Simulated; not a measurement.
# S4Cu2Sc2, r2SCAN: a self-consistent calculation at fixed positions

Program: an electronic-structure code (development build), plane waves with its own PAW datasets. The cell is strained, with displaced atoms. It was generated, and needn't be a real material.

## Input

Lengths are in Å, energies in eV and positions fractional. Keys for the starting density, mixing and convergence are left out.

```yaml
crystal:
  lattice:
    - [5.476005, 3.372802, 0.19194]
    - [-1.773896, 3.283706, -0.034574]
    - [2.03605, 3.369851, 6.219284]
  atoms:
    - { symbol: S, position: [0.268998, 0.586005, 0.77978] }
    - { symbol: S, position: [0.763789, 0.102518, 0.793266] }
    - { symbol: S, position: [0.204863, 0.870111, 0.256802] }
    - { symbol: S, position: [0.712514, 0.369725, 0.254233] }
    - { symbol: Cu, position: [0.464475, 0.806962, 0.396664] }
    - { symbol: Cu, position: [0.955861, 0.320073, 0.402203] }
    - { symbol: Sc, position: [0.999523, 0.01477, 0.001548] }
    - { symbol: Sc, position: [0.52003, 0.528697, 0.97887] }
kpoints:
  mp_grid: { grid: [3, 5, 3], shift: [0.0, 0.5, 0.0] }
magnetization:
  spin_polarized: false
scf:
  occupations: { method: fermi_dirac }
  lower_state_search: "off"
hamiltonian:
  pseudopotentials: { kind: paw }
  xc: r2scan
basis:
  ecutwfc: 500
```

## Result

- Free energy: -21178.3520 eV per cell, -2647.2940 eV per atom (its zero depends on the PAW datasets)
- Energy extrapolated to zero smearing: -21178.3516 eV per cell
- Valence electrons: 84
- k-points at the start of the run: 23
- Spin: not polarised

Electrons near each atom are the smooth valence density's integral over a sphere (radii in Å: S 1.32, Cu 1.40, Sc 1.40). The spheres may overlap, only waves up to 11 Å⁻¹ are summed, and the values aren't ionic charges.

| Atom | Electrons |
|---|---|
| S 1 | 5.48 |
| S 2 | 5.57 |
| S 3 | 5.53 |
| S 4 | 5.58 |
| Cu 5 | 18.67 |
| Cu 6 | 18.66 |
| Sc 7 | 9.61 |
| Sc 8 | 9.63 |

Long-wave Fourier components of the smooth valence density, as the integral over the cell of the density times exp(-iG·r), in electrons:

| h k l | d, Å | Re | Im |
|---|---|---|---|
| 0 0 1 | 6.131 | -8.15 | -19.9 |
| 1 0 1 | 5.828 | 0.40 | -0.26 |
| 1 0 0 | 5.547 | -0.09 | 2.09 |
| 0 1 0 | 3.586 | -1.29 | 0.81 |
| 1 0 2 | 3.545 | -0.14 | -0.88 |
| 0 1 1 | 3.544 | 2.16 | -0.49 |
| 1 0 -1 | 3.357 | -0.41 | 1.18 |
| 1 1 1 | 3.305 | -7.62 | 24.6 |
| 2 0 1 | 3.206 | -4.81 | -28.1 |
| 1 -1 0 | 3.144 | -10.8 | 24.8 |
| 0 0 2 | 3.066 | 11.0 | 32.5 |
| 1 1 2 | 2.924 | 29.0 | -12.9 |
| 2 0 2 | 2.914 | 15.2 | 27.3 |
| 1 1 0 | 2.894 | 15.1 | -29.2 |

This state isn't known to be the ground state.
